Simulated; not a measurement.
# Nd2Cu2Si2, PBE: a self-consistent calculation at fixed positions

Program: an electronic-structure code (development build), plane waves with its own PAW datasets. The cell is strained, with displaced atoms. It was generated, and needn't be a real material.

## Input

Lengths are in Å, energies in eV and positions fractional. Keys for the starting density, mixing and convergence are left out.

```yaml
crystal:
  lattice:
    - [4.10551, -0.000506, 0.000894]
    - [-2.053193, 3.579083, 0.002449]
    - [0.00166, 0.006212, 7.659761]
  atoms:
    - { symbol: Nd, position: [0.054503, 0.029059, 0.033722], spin: 3.0 }
    - { symbol: Nd, position: [0.991928, 0.026025, 0.503826], spin: -3.0 }
    - { symbol: Cu, position: [0.309376, 0.638221, 0.259556], spin: 1.0 }
    - { symbol: Cu, position: [0.67817, 0.28947, 0.751729], spin: -1.0 }
    - { symbol: Si, position: [0.346959, 0.668419, 0.754222], spin: 0.0 }
    - { symbol: Si, position: [0.684481, 0.380235, 0.253714], spin: 0.0 }
kpoints:
  mp_grid: { grid: [5, 5, 3], shift: [0.0, 0.5, 0.5] }
magnetization:
  spin_polarized: true
scf:
  occupations: { method: fermi_dirac, width: 0.0606 }
hamiltonian:
  pseudopotentials: { kind: paw }
  xc: pbe
basis:
  ecutwfc: 420
```

## Result

- Free energy: -29186.4600 eV per cell, -4864.4100 eV per atom (its zero depends on the PAW datasets)
- Energy extrapolated to zero smearing: -29186.4399 eV per cell
- Valence electrons: 74
- k-points at the start of the run: 38
- Spin: collinear
- Total spin moment of the cell: about 0.0 μB

Electrons near each atom are the smooth valence density's integral over a sphere (radii in Å: Nd 1.40, Cu 1.40, Si 1.40). The spheres may overlap, only waves up to 11 Å⁻¹ are summed, and the values aren't ionic charges. The spin moments are the program's own, from other spheres that don't overlap.

| Atom | Electrons | Spin moment, μB |
|---|---|---|
| Nd 1 | 11.64 | 3.09 |
| Nd 2 | 11.60 | -3.09 |
| Cu 3 | 18.96 | 0.00 |
| Cu 4 | 18.82 | 0.00 |
| Si 5 | 3.52 | 0.00 |
| Si 6 | 3.73 | 0.00 |

Long-wave Fourier components of the smooth valence density, as its integral over the cell times exp(-iG·r), in electrons:

| h k l | d, Å | Re | Im |
|---|---|---|---|
| 0 0 1 | 7.660 | -1.15 | -2.23 |
| 0 0 2 | 3.830 | -19.4 | -1.52 |
| 0 1 0 | 3.579 | -0.31 | -5.69 |
| 1 -1 0 | 3.562 | -5.06 | 4.04 |
| 1 0 0 | 3.561 | 1.28 | -2.59 |
| 0 1 1 | 3.244 | 24.0 | 4.17 |
| 0 1 -1 | 3.240 | -23.3 | -5.98 |
| 1 0 1 | 3.231 | -25.9 | -4.36 |
| 1 -1 -1 | 3.230 | -19.8 | 2.37 |
| 1 -1 1 | 3.229 | 20.2 | -9.33 |
| 1 0 -1 | 3.228 | 25.3 | 0.80 |
| 0 1 2 | 2.617 | 21.6 | -2.57 |
| 0 1 -2 | 2.613 | 24.4 | 4.61 |
| 1 0 2 | 2.609 | 21.9 | -4.15 |

This state isn't known to be the ground state. An open f shell has many self-consistent states, and a run often ends in a higher one.
